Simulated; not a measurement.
# Ni3IrPr, PBE: a self-consistent calculation at fixed positions

Program: an electronic-structure code (development build), plane waves with its own PAW datasets. The cell is a known structure type with other elements put in, then strained and with its atoms displaced. It was generated, and needn't be a real material.

## Input

Lengths are in Å, energies in eV and positions fractional. Keys for the starting density, mixing and convergence are left out.

```yaml
crystal:
  lattice:
    - [3.906119, 0.001382, -0.007106]
    - [0.001382, 3.897883, -0.006083]
    - [-0.009002, -0.007706, 4.932472]
  atoms:
    - { symbol: Ni, position: [0.94944, 0.457602, 0.520693] }
    - { symbol: Ni, position: [0.489704, 0.038184, 0.473083] }
    - { symbol: Ir, position: [0.462165, 0.531346, 0.66943] }
    - { symbol: Pr, position: [0.99426, 0.970436, 0.007242] }
    - { symbol: Ni, position: [0.502247, 0.482916, 0.1079] }
kpoints:
  mp_grid: { grid: [5, 5, 4], shift: [0.5, 0.5, 0.5] }
magnetization:
  spin_polarized: false
scf:
  occupations: { method: fermi_dirac }
  lower_state_search: "off"
hamiltonian:
  pseudopotentials: { kind: paw }
  xc: pbe
basis:
  ecutwfc: 420
```

## Result

- Free energy: -36387.1726 eV per cell, -7277.4345 eV per atom (its zero depends on the PAW datasets)
- Energy extrapolated to zero smearing: -36386.9327 eV per cell
- Valence electrons: 84
- k-points at the start of the run: 50
- Spin: not polarised

Electrons near each atom are the smooth valence density's integral over a sphere (radii in Å: Ni 1.38, Ir 1.40, Pr 1.40). The spheres may overlap, only waves up to 11 Å⁻¹ are summed, and the values aren't ionic charges.

| Atom | Electrons |
|---|---|
| Ni 1 | 18.62 |
| Ni 2 | 18.37 |
| Ir 3 | 16.99 |
| Pr 4 | 10.49 |
| Ni 5 | 18.11 |

Long-wave Fourier components of the smooth valence density, as its integral over the cell times exp(-iG·r), in electrons:

| h k l | d, Å | Re | Im |
|---|---|---|---|
| 0 0 1 | 4.932 | -16.7 | 0.94 |
| 1 0 0 | 3.906 | -20.1 | 1.35 |
| 0 1 0 | 3.898 | -19.4 | -5.37 |
| 1 0 -1 | 3.068 | -1.21 | -5.63 |
| 0 1 -1 | 3.063 | 2.43 | 10.1 |
| 1 0 1 | 3.057 | 1.80 | 1.90 |
| 0 1 1 | 3.054 | -2.98 | 1.41 |
| 1 1 0 | 2.760 | 3.09 | -2.26 |
| 1 -1 0 | 2.758 | 0.53 | -3.07 |
| 0 0 2 | 2.466 | 25.7 | -18.1 |
| 1 1 -1 | 2.413 | 29.2 | 6.33 |
| 1 -1 -1 | 2.408 | 37.1 | 2.12 |
| 1 -1 1 | 2.407 | 28.6 | -0.29 |
| 1 1 1 | 2.404 | 32.5 | 5.73 |

This state isn't known to be the ground state.
